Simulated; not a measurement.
# VF6Rb2K, PBE +U: a self-consistent calculation at fixed positions

Program: an electronic-structure code (development build), plane waves with its own PAW datasets. The cell is a known structure type with other elements put in, at an estimated volume. It was generated, and needn't be a real material.

## Input

Lengths are in Å, energies in eV and positions fractional. Keys for the starting density, mixing and convergence are left out.

```yaml
crystal:
  lattice:
    - [0.0, 4.404016, 4.404016]
    - [4.404016, 0.0, 4.404016]
    - [4.404016, 4.404016, 0.0]
  atoms:
    - { symbol: V, position: [0.0, 0.0, 0.0] }
    - { symbol: F, position: [0.7843, 0.2157, 0.2157] }
    - { symbol: F, position: [0.2157, 0.7843, 0.2157] }
    - { symbol: F, position: [0.2157, 0.7843, 0.7843] }
    - { symbol: F, position: [0.7843, 0.2157, 0.7843] }
    - { symbol: F, position: [0.2157, 0.2157, 0.7843] }
    - { symbol: F, position: [0.7843, 0.7843, 0.2157] }
    - { symbol: Rb, position: [0.25, 0.25, 0.25] }
    - { symbol: Rb, position: [0.75, 0.75, 0.75] }
    - { symbol: K, position: [0.5, 0.5, 0.5] }
kpoints:
  mp_grid: { grid: [4, 4, 4], shift: [0.0, 0.0, 0.0] }
magnetization:
  spin_polarized: true
scf:
  occupations: { method: fermi_dirac }
hamiltonian:
  pseudopotentials: { kind: paw }
  xc: pbe
  hubbard:
    projectors: all-electron-ortho-atomic
    sites: [{ species: V, l: d, u_eff: 1.26 }]
    double_counting: amf
basis:
  ecutwfc: 420
```

## Result

- Free energy: -15847.5124 eV per cell, -1584.7512 eV per atom (its zero depends on the PAW datasets)
- Energy extrapolated to zero smearing: -15847.5107 eV per cell
- Valence electrons: 82
- k-points at the start of the run: 36 (the crystal's symmetry wasn't imposed)
- Spin: collinear
- Total spin moment of the cell: about 2.0 μB

Electrons near each atom are the smooth valence density's integral over a sphere (radii in Å: V 1.40, F 0.96, Rb 1.40, K 1.40). The spheres may overlap, only waves up to 11 Å⁻¹ are summed, and the values aren't ionic charges. The spin moments are the program's own, from other spheres that don't overlap.

| Atom | Electrons | Spin moment, μB |
|---|---|---|
| V 1 | 13.42 | 1.44 |
| F 2 | 6.74 | 0.02 |
| F 3 | 6.74 | 0.02 |
| F 4 | 6.74 | 0.02 |
| F 5 | 6.74 | 0.02 |
| F 6 | 6.74 | 0.02 |
| F 7 | 6.74 | 0.02 |
| Rb 8 | 7.44 | 0.00 |
| Rb 9 | 7.44 | 0.00 |
| K 10 | 7.94 | 0.00 |

Eigenvalues of the Hubbard occupation matrices (spin up; spin down):

- V 1 3d: 0.12 0.21 0.21 0.99 0.99; 0.09 0.09 0.11 0.20 0.20

Long-wave Fourier components of the smooth valence density, as its integral over the cell times exp(-iG·r), in electrons:

| h k l | d, Å | Re | Im |
|---|---|---|---|
| 0 0 1 | 5.085 | 12.0 | 0.00 |
| 0 1 0 | 5.085 | 12.0 | 0.00 |
| 1 0 0 | 5.085 | 12.0 | 0.00 |
| 1 1 1 | 5.085 | 12.0 | 0.00 |
| 0 1 1 | 4.404 | 18.6 | 0.00 |
| 1 0 1 | 4.404 | 18.6 | 0.00 |
| 1 1 0 | 4.404 | 18.6 | 0.00 |
| 0 1 -1 | 3.114 | 13.2 | 0.00 |
| 1 0 -1 | 3.114 | 13.2 | 0.00 |
| 1 1 2 | 3.114 | 13.2 | 0.00 |
| 1 2 1 | 3.114 | 13.2 | 0.00 |
| 1 -1 0 | 3.114 | 13.2 | 0.00 |
| 2 1 1 | 3.114 | 13.2 | 0.00 |
| 0 1 2 | 2.656 | 1.23 | 0.00 |

This state isn't known to be the ground state.
